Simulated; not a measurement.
# Pd3Tl3Y3, a composed functional: a self-consistent calculation at fixed positions

Program: an electronic-structure code (development build), plane waves with its own PAW datasets. The cell is strained, with displaced atoms. It was generated, and needn't be a real material.

## Input

Lengths are in Å, energies in eV and positions fractional. Keys for the starting density, mixing and convergence are left out.

```yaml
crystal:
  lattice:
    - [3.812011, 6.52377, -0.010332]
    - [-3.781163, 6.50596, 0.006405]
    - [-0.008103, -0.001097, 3.651808]
  atoms:
    - { symbol: Pd, position: [0.999153, 0.989485, 0.499231] }
    - { symbol: Tl, position: [0.283137, 0.750443, 0.996599] }
    - { symbol: Tl, position: [0.779424, 0.98446, 0.985553] }
    - { symbol: Tl, position: [0.012675, 0.238246, 0.990364] }
    - { symbol: Pd, position: [0.335278, 0.309209, 0.00328] }
    - { symbol: Pd, position: [0.66063, 0.670431, 0.952705] }
    - { symbol: "Y", position: [0.594, 0.406808, 0.489847] }
    - { symbol: "Y", position: [0.419192, 0.00423, 0.517795] }
    - { symbol: "Y", position: [0.025758, 0.575509, 0.53488] }
kpoints:
  mp_grid: { grid: [3, 3, 5], shift: [0.0, 0.0, 0.5] }
magnetization:
  spin_polarized: false
scf:
  occupations: { method: fermi_dirac }
  lower_state_search: "off"
hamiltonian:
  pseudopotentials: { kind: paw }
  xc: { exchange: { rpbe: 0.79, b88: 0.21 }, correlation: pbe }
basis:
  ecutwfc: 420
```

## Result

- Free energy: -66916.9720 eV per cell, -7435.2191 eV per atom (its zero depends on the PAW datasets)
- Energy extrapolated to zero smearing: -66916.8920 eV per cell
- Valence electrons: 126
- k-points at the start of the run: 23
- Spin: not polarised

Electrons near each atom are the smooth valence density's integral over a sphere (radii in Å: Pd 1.40, Tl 1.40, Y 1.40). The spheres may overlap, only waves up to 11 Å⁻¹ are summed, and the values aren't ionic charges.

| Atom | Electrons |
|---|---|
| Pd 1 | 17.76 |
| Tl 2 | 11.60 |
| Tl 3 | 11.67 |
| Tl 4 | 11.58 |
| Pd 5 | 17.50 |
| Pd 6 | 17.47 |
| Y 7 | 8.93 |
| Y 8 | 9.03 |
| Y 9 | 8.94 |

Long-wave Fourier components of the smooth valence density, as its integral over the cell times exp(-iG·r), in electrons:

| h k l | d, Å | Re | Im |
|---|---|---|---|
| 1 0 0 | 6.574 | 3.63 | -1.80 |
| 0 1 0 | 6.547 | 7.94 | 0.20 |
| 1 1 0 | 6.515 | 3.80 | -1.47 |
| 1 -1 0 | 3.796 | 26.5 | 4.76 |
| 2 1 0 | 3.778 | 21.7 | 3.43 |
| 1 2 0 | 3.762 | 24.7 | 9.54 |
| 0 0 1 | 3.652 | 18.7 | 6.76 |
| 2 0 0 | 3.287 | 5.30 | 2.22 |
| 0 2 0 | 3.273 | 0.16 | 0.31 |
| 2 2 0 | 3.257 | 5.36 | -2.18 |
| 1 0 -1 | 3.198 | -10.5 | -0.42 |
| 0 1 1 | 3.194 | -14.4 | -1.61 |
| 1 0 1 | 3.187 | -16.5 | -1.13 |
| 1 1 -1 | 3.186 | -16.7 | -0.33 |

This state isn't known to be the ground state.
